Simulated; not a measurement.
# Cu3TiS4, PBE: a self-consistent calculation at fixed positions

Program: an electronic-structure code (development build), plane waves with its own PAW datasets. The cell is a known structure type with other elements put in, then strained and with its atoms displaced. It was generated, and needn't be a real material.

## Input

Lengths are in Å, energies in eV and positions fractional. Keys for the starting density, mixing and convergence are left out.

```yaml
crystal:
  lattice:
    - [5.407632, -0.081357, 0.114011]
    - [-0.081357, 5.409513, 0.04376]
    - [0.114011, 0.04376, 5.482706]
  atoms:
    - { symbol: Cu, position: [0.49991, 0.000337, 0.001505] }
    - { symbol: Cu, position: [0.988997, 0.508074, 0.997877] }
    - { symbol: Cu, position: [0.000114, 0.997689, 0.504439] }
    - { symbol: Ti, position: [0.001996, 0.998652, 0.997446] }
    - { symbol: S, position: [0.239652, 0.240336, 0.231502] }
    - { symbol: S, position: [0.231113, 0.761342, 0.757678] }
    - { symbol: S, position: [0.762965, 0.768304, 0.23831] }
    - { symbol: S, position: [0.759255, 0.238893, 0.753377] }
kpoints:
  mp_grid: { grid: [4, 4, 4], shift: [0.5, 0.5, 0.0] }
magnetization:
  spin_polarized: false
scf:
  occupations: { method: fermi_dirac }
  lower_state_search: "off"
hamiltonian:
  pseudopotentials: { kind: paw }
  xc: pbe
basis:
  ecutwfc: 420
```

## Result

- Free energy: -25988.5298 eV per cell, -3248.5662 eV per atom (its zero depends on the PAW datasets)
- Energy extrapolated to zero smearing: -25988.4389 eV per cell
- Valence electrons: 93
- k-points at the start of the run: 32
- Spin: not polarised

Electrons near each atom are the smooth valence density's integral over a sphere (radii in Å: Cu 1.40, Ti 1.40, S 1.32). The spheres may overlap, only waves up to 11 Å⁻¹ are summed, and the values aren't ionic charges.

| Atom | Electrons |
|---|---|
| Cu 1 | 18.80 |
| Cu 2 | 18.81 |
| Cu 3 | 18.81 |
| Ti 4 | 11.72 |
| S 5 | 5.45 |
| S 6 | 5.50 |
| S 7 | 5.54 |
| S 8 | 5.43 |

Long-wave Fourier components of the smooth valence density, as its integral over the cell times exp(-iG·r), in electrons:

| h k l | d, Å | Re | Im |
|---|---|---|---|
| 0 0 1 | 5.479 | 28.5 | 0.76 |
| 0 1 0 | 5.407 | 28.7 | 1.14 |
| 1 0 0 | 5.402 | 28.7 | 1.06 |
| 1 0 1 | 3.930 | -7.23 | 1.81 |
| 0 1 1 | 3.882 | -7.17 | 0.67 |
| 1 -1 0 | 3.881 | -7.04 | -2.48 |
| 0 1 -1 | 3.816 | -7.12 | 0.48 |
| 1 0 -1 | 3.768 | -7.18 | -0.30 |
| 1 1 0 | 3.764 | -7.15 | 0.40 |
| 1 -1 1 | 3.195 | -36.3 | -12.8 |
| 1 1 1 | 3.164 | -37.3 | 11.3 |
| 1 -1 -1 | 3.140 | -36.7 | 8.91 |
| 1 1 -1 | 3.045 | -36.8 | -11.5 |
| 0 0 2 | 2.739 | 39.8 | -0.97 |

This state isn't known to be the ground state.
